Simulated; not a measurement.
# Fe2O2, PBE +U: a self-consistent calculation at fixed positions

Program: an electronic-structure code (development build), plane waves with its own PAW datasets. The cell is a known structure type with other elements put in, at an estimated volume. It was generated, and needn't be a real material.

## Input

Lengths are in Å, energies in eV and positions fractional. Keys for the starting density, mixing and convergence are left out.

```yaml
crystal:
  lattice:
    - [4.2982356, 2.1491178, 2.1491178]
    - [2.1491178, 4.2982356, 2.1491178]
    - [2.1491178, 2.1491178, 4.2982356]
  symmetry: { detect: false, time_reversal: true }
  atoms:
    - { symbol: Fe, position: [0.0, 0.0, 0.0], spin: 4.0 }
    - { symbol: Fe, position: [0.5, 0.5, 0.5], spin: -4.0 }
    - { symbol: O, position: [0.25, 0.25, 0.25] }
    - { symbol: O, position: [0.75, 0.75, 0.75] }
kpoints:
  mp_grid: { grid: [7, 7, 7], shift: [0.5, 0.5, 0.5] }
magnetization:
  spin_polarized: true
scf:
  occupations: { method: fermi_dirac, width: 0.0177 }
hamiltonian:
  pseudopotentials: { kind: paw }
  xc: pbe
  hubbard:
    projectors: all-electron-ortho-atomic
    sites: [{ species: Fe, l: d, u_eff: 6.92 }]
basis:
  ecutwfc: 420
```

## Result

- Free energy: -10091.1583 eV per cell, -2522.7896 eV per atom (its zero depends on the PAW datasets)
- Energy extrapolated to zero smearing: -10091.1583 eV per cell
- Valence electrons: 44
- k-points at the start of the run: 172
- Spin: collinear
- Total spin moment of the cell: about 0.0 μB

Electrons near each atom are the smooth valence density's integral over a sphere (radii in Å: Fe 1.40, O 0.95). The spheres may overlap, only waves up to 11 Å⁻¹ are summed, and the values aren't ionic charges. The spin moments are the program's own, from other spheres that don't overlap.

| Atom | Electrons | Spin moment, μB |
|---|---|---|
| Fe 1 | 15.46 | 3.48 |
| Fe 2 | 15.46 | -3.48 |
| O 3 | 5.77 | 0.00 |
| O 4 | 5.77 | 0.00 |

Long-wave Fourier components of the smooth valence density, as its integral over the cell times exp(-iG·r), in electrons:

| h k l | d, Å | Re | Im |
|---|---|---|---|
| 0 1 1 | 2.482 | 12.4 | 0.00 |
| 1 0 1 | 2.482 | 12.4 | 0.00 |
| 1 1 0 | 2.482 | 12.2 | 0.00 |
| 2 2 2 | 2.482 | 12.5 | 0.00 |
| 1 1 2 | 2.149 | 24.8 | 0.00 |
| 1 2 1 | 2.149 | 24.7 | 0.00 |
| 2 1 1 | 2.149 | 24.7 | 0.00 |
| 1 2 2 | 1.972 | -0.21 | 0.00 |
| 2 1 2 | 1.972 | 0.21 | 0.00 |
| 2 3 2 | 1.654 | -0.27 | 0.00 |
| 3 2 2 | 1.654 | 0.27 | 0.00 |
| 0 1 -1 | 1.520 | 15.8 | 0.00 |
| 1 0 -1 | 1.520 | 15.8 | 0.00 |
| 1 -1 0 | 1.520 | 16.0 | 0.00 |

This state isn't known to be the ground state.
